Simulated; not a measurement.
# NbCrF6, PBE +U: a self-consistent calculation at fixed positions

Program: an electronic-structure code (development build), plane waves with its own PAW datasets. The cell is a slab in vacuum. It was generated, and needn't be a real material.

## Input

Lengths are in Å, energies in eV and positions fractional. Keys for the starting density, mixing and convergence are left out.

```yaml
crystal:
  lattice:
    - [5.765319, 0.0, 0.0]
    - [2.70339, -4.800642, 0.0]
    - [0.0, 0.0, 17.3358]
  atoms:
    - { symbol: Nb, position: [0.70553, 0.852599, 0.156259], spin: 1.0 }
    - { symbol: Cr, position: [0.422467, 0.470575, 0.038303], spin: -3.0 }
    - { symbol: F, position: [0.815239, 0.003259, 0.226015] }
    - { symbol: F, position: [0.88163, 0.476937, 0.223503] }
    - { symbol: F, position: [0.589465, 0.662546, 0.105138] }
    - { symbol: F, position: [0.575287, 0.158451, 0.095716] }
    - { symbol: F, position: [0.415438, 0.953659, 0.227217] }
    - { symbol: F, position: [0.07573, 0.685624, 0.120516] }
kpoints:
  mp_grid: { grid: [4, 4, 1], shift: [0.5, 0.5, 0.0] }
magnetization:
  spin_polarized: true
scf:
  occupations: { method: fermi_dirac, width: 0.0151 }
hamiltonian:
  pseudopotentials: { kind: paw }
  xc: pbe
  hubbard:
    projectors: all-electron-ortho-atomic
    sites: [{ species: Cr, l: d, u_eff: 6.58 }]
basis:
  ecutwfc: 420
```

## Result

- Free energy: -12778.9883 eV per cell, -1597.3735 eV per atom (its zero depends on the PAW datasets)
- Energy extrapolated to zero smearing: -12778.9883 eV per cell
- Valence electrons: 69
- k-points at the start of the run: 8
- Spin: collinear
- Total spin moment of the cell: about -5.0 μB

Electrons near each atom are the smooth valence density's integral over a sphere (radii in Å: Nb 1.40, Cr 1.40, F 0.96). The spheres may overlap, only waves up to 11 Å⁻¹ are summed, and the values aren't ionic charges. The spin moments are the program's own, from other spheres that don't overlap.

| Atom | Electrons | Spin moment, μB |
|---|---|---|
| Nb 1 | 13.08 | -0.02 |
| Cr 2 | 13.42 | -3.24 |
| F 3 | 6.78 | 0.00 |
| F 4 | 6.63 | 0.00 |
| F 5 | 6.89 | 0.00 |
| F 6 | 6.91 | 0.00 |
| F 7 | 6.67 | 0.00 |
| F 8 | 6.73 | 0.00 |

Eigenvalues of the Hubbard occupation matrices (spin up; spin down):

- Cr 2 3d: 0.01 0.01 0.02 0.02 0.05; 0.95 0.98 0.99 0.99 1.00

Long-wave Fourier components of the smooth valence density, as its integral over the cell times exp(-iG·r), in electrons:

| h k l | d, Å | Re | Im |
|---|---|---|---|
| 0 0 1 | 17.336 | 39.6 | -47.6 |
| 0 0 2 | 8.668 | -8.17 | -42.7 |
| 0 0 3 | 5.779 | -18.1 | -9.69 |
| 1 0 0 | 5.024 | -16.6 | 14.1 |
| 1 1 0 | 4.861 | -5.73 | 13.0 |
| 1 0 1 | 4.825 | -1.04 | 9.19 |
| 1 0 -1 | 4.825 | -30.6 | -1.60 |
| 0 1 0 | 4.801 | -2.17 | 12.1 |
| 1 1 1 | 4.680 | 7.42 | 23.8 |
| 1 1 -1 | 4.680 | -1.75 | 2.22 |
| 0 1 1 | 4.627 | 1.90 | 0.18 |
| 0 1 -1 | 4.627 | -19.4 | 12.3 |
| 1 0 2 | 4.346 | -1.93 | -1.90 |
| 1 0 -2 | 4.346 | -23.1 | -23.5 |

This state isn't known to be the ground state.
